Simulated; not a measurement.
# Ca2H2As2, r2SCAN: a self-consistent calculation at fixed positions

Program: an electronic-structure code (development build), plane waves with its own PAW datasets. The cell is a known structure type with other elements put in, at an estimated volume. It was generated, and needn't be a real material.

## Input

Lengths are in Å, energies in eV and positions fractional. Keys for the starting density, mixing and convergence are left out.

```yaml
crystal:
  lattice:
    - [3.740355, 0.0, 0.0]
    - [0.0, 3.740355, 0.0]
    - [0.0, 0.0, 6.663873]
  atoms:
    - { symbol: Ca, position: [0.0, 0.5, 0.146] }
    - { symbol: Ca, position: [0.5, 0.0, 0.854] }
    - { symbol: H, position: [0.0, 0.0, 0.0] }
    - { symbol: H, position: [0.5, 0.5, 0.0] }
    - { symbol: As, position: [0.0, 0.5, 0.695] }
    - { symbol: As, position: [0.5, 0.0, 0.305] }
kpoints:
  mp_grid: { grid: [5, 5, 3], shift: [0.5, 0.5, 0.0] }
magnetization:
  spin_polarized: false
scf:
  occupations: { method: fermi_dirac, width: 0.0146 }
  lower_state_search: "off"
hamiltonian:
  pseudopotentials: { kind: paw }
  xc: r2scan
total_charge: 1
basis:
  ecutwfc: 500
```

## Result

- Free energy: -13413.4347 eV per cell, -2235.5725 eV per atom (its zero depends on the PAW datasets)
- Energy extrapolated to zero smearing: -13413.4313 eV per cell
- Valence electrons: 51
- k-points at the start of the run: 12
- Spin: not polarised

Electrons near each atom are the smooth valence density's integral over a sphere (radii in Å: Ca 1.40, H 0.66, As 1.40). The spheres may overlap, only waves up to 11 Å⁻¹ are summed, and the values aren't ionic charges.

| Atom | Electrons |
|---|---|
| Ca 1 | 8.68 |
| Ca 2 | 8.68 |
| H 3 | 0.68 |
| H 4 | 0.68 |
| As 5 | 13.71 |
| As 6 | 13.71 |

Long-wave Fourier components of the smooth valence density, as its integral over the cell times exp(-iG·r), in electrons:

| h k l | d, Å | Re | Im |
|---|---|---|---|
| 0 0 1 | 6.664 | 3.14 | 0.00 |
| 0 0 2 | 3.332 | -18.0 | 0.00 |
| 0 1 1 | 3.262 | 0.00 | -10.3 |
| 0 1 -1 | 3.262 | 0.00 | 10.3 |
| 1 0 1 | 3.262 | 0.00 | 10.3 |
| 1 0 -1 | 3.262 | 0.00 | -10.3 |
| 1 1 0 | 2.645 | -26.8 | 0.00 |
| 1 -1 0 | 2.645 | -26.8 | 0.00 |
| 0 1 2 | 2.488 | 0.00 | 20.2 |
| 0 1 -2 | 2.488 | 0.00 | -20.2 |
| 1 0 2 | 2.488 | 0.00 | -20.2 |
| 1 0 -2 | 2.488 | 0.00 | 20.2 |
| 1 1 1 | 2.458 | 1.35 | 0.00 |
| 1 1 -1 | 2.458 | 1.35 | 0.00 |

This state isn't known to be the ground state.
